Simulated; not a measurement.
# Mo6NaSe8, r2SCAN: a self-consistent calculation at fixed positions

Program: an electronic-structure code (development build), plane waves with its own PAW datasets. The cell is strained, with displaced atoms. It was generated, and needn't be a real material.

## Input

Lengths are in Å, energies in eV and positions fractional. Keys for the starting density, mixing and convergence are left out.

```yaml
crystal:
  lattice:
    - [4.821564, 2.814083, 4.038797]
    - [-4.89011, 2.85712, 4.09235]
    - [0.002998, -5.580499, 4.001396]
  atoms:
    - { symbol: Mo, position: [0.391263, 0.562246, 0.239391] }
    - { symbol: Mo, position: [0.239272, 0.421859, 0.574395] }
    - { symbol: Mo, position: [0.572085, 0.237611, 0.415658] }
    - { symbol: Mo, position: [0.593372, 0.440216, 0.80312] }
    - { symbol: Mo, position: [0.755101, 0.58858, 0.442491] }
    - { symbol: Mo, position: [0.451636, 0.77015, 0.592965] }
    - { symbol: Na, position: [0.981874, 0.009671, 0.986433] }
    - { symbol: Se, position: [0.740664, 0.384509, 0.128263] }
    - { symbol: Se, position: [0.128744, 0.738252, 0.340507] }
    - { symbol: Se, position: [0.344735, 0.096198, 0.757387] }
    - { symbol: Se, position: [0.25509, 0.619219, 0.890433] }
    - { symbol: Se, position: [0.912526, 0.262513, 0.633352] }
    - { symbol: Se, position: [0.673492, 0.881947, 0.244753] }
    - { symbol: Se, position: [0.223723, 0.224992, 0.249715] }
    - { symbol: Se, position: [0.785081, 0.766736, 0.770282] }
kpoints:
  mp_grid: { grid: [3, 3, 3], shift: [0.0, 0.5, 0.5] }
magnetization:
  spin_polarized: false
scf:
  occupations: { method: fermi_dirac }
  lower_state_search: "off"
hamiltonian:
  pseudopotentials: { kind: paw }
  xc: r2scan
basis:
  ecutwfc: 500
```

## Result

- Free energy: -75126.1355 eV per cell, -5008.4090 eV per atom (its zero depends on the PAW datasets)
- Energy extrapolated to zero smearing: -75125.9675 eV per cell
- Valence electrons: 221
- k-points at the start of the run: 14
- Spin: not polarised

Electrons near each atom are the smooth valence density's integral over a sphere (radii in Å: Mo 1.40, Na 1.40, Se 1.40). The spheres may overlap, only waves up to 11 Å⁻¹ are summed, and the values aren't ionic charges.

| Atom | Electrons |
|---|---|
| Mo 1 | 12.77 |
| Mo 2 | 12.65 |
| Mo 3 | 12.50 |
| Mo 4 | 12.51 |
| Mo 5 | 12.67 |
| Mo 6 | 12.57 |
| Na 7 | 8.29 |
| Se 8 | 15.26 |
| Se 9 | 15.24 |
| Se 10 | 15.02 |
| Se 11 | 15.15 |
| Se 12 | 15.08 |
| Se 13 | 15.05 |
| Se 14 | 15.05 |
| Se 15 | 15.11 |

Long-wave Fourier components of the smooth valence density, as its integral over the cell times exp(-iG·r), in electrons:

| h k l | d, Å | Re | Im |
|---|---|---|---|
| 0 1 0 | 6.986 | -30.7 | 2.25 |
| 1 0 0 | 6.889 | -21.3 | -0.56 |
| 0 0 1 | 6.866 | -23.5 | -1.02 |
| 1 1 0 | 4.956 | 6.14 | -1.41 |
| 0 1 1 | 4.918 | 6.73 | 4.29 |
| 1 0 1 | 4.887 | 8.26 | 1.86 |
| 0 1 -1 | 4.876 | 6.82 | 0.45 |
| 1 -1 0 | 4.856 | 14.1 | 3.03 |
| 1 0 -1 | 4.840 | 4.62 | 1.16 |
| 1 1 1 | 4.044 | 31.1 | -0.48 |
| 1 1 -1 | 3.994 | 4.90 | 8.35 |
| 1 -1 1 | 3.966 | 7.26 | -2.02 |
| 1 -1 -1 | 3.962 | 9.86 | -4.68 |
| 0 2 0 | 3.493 | -27.6 | -1.17 |

This state isn't known to be the ground state.
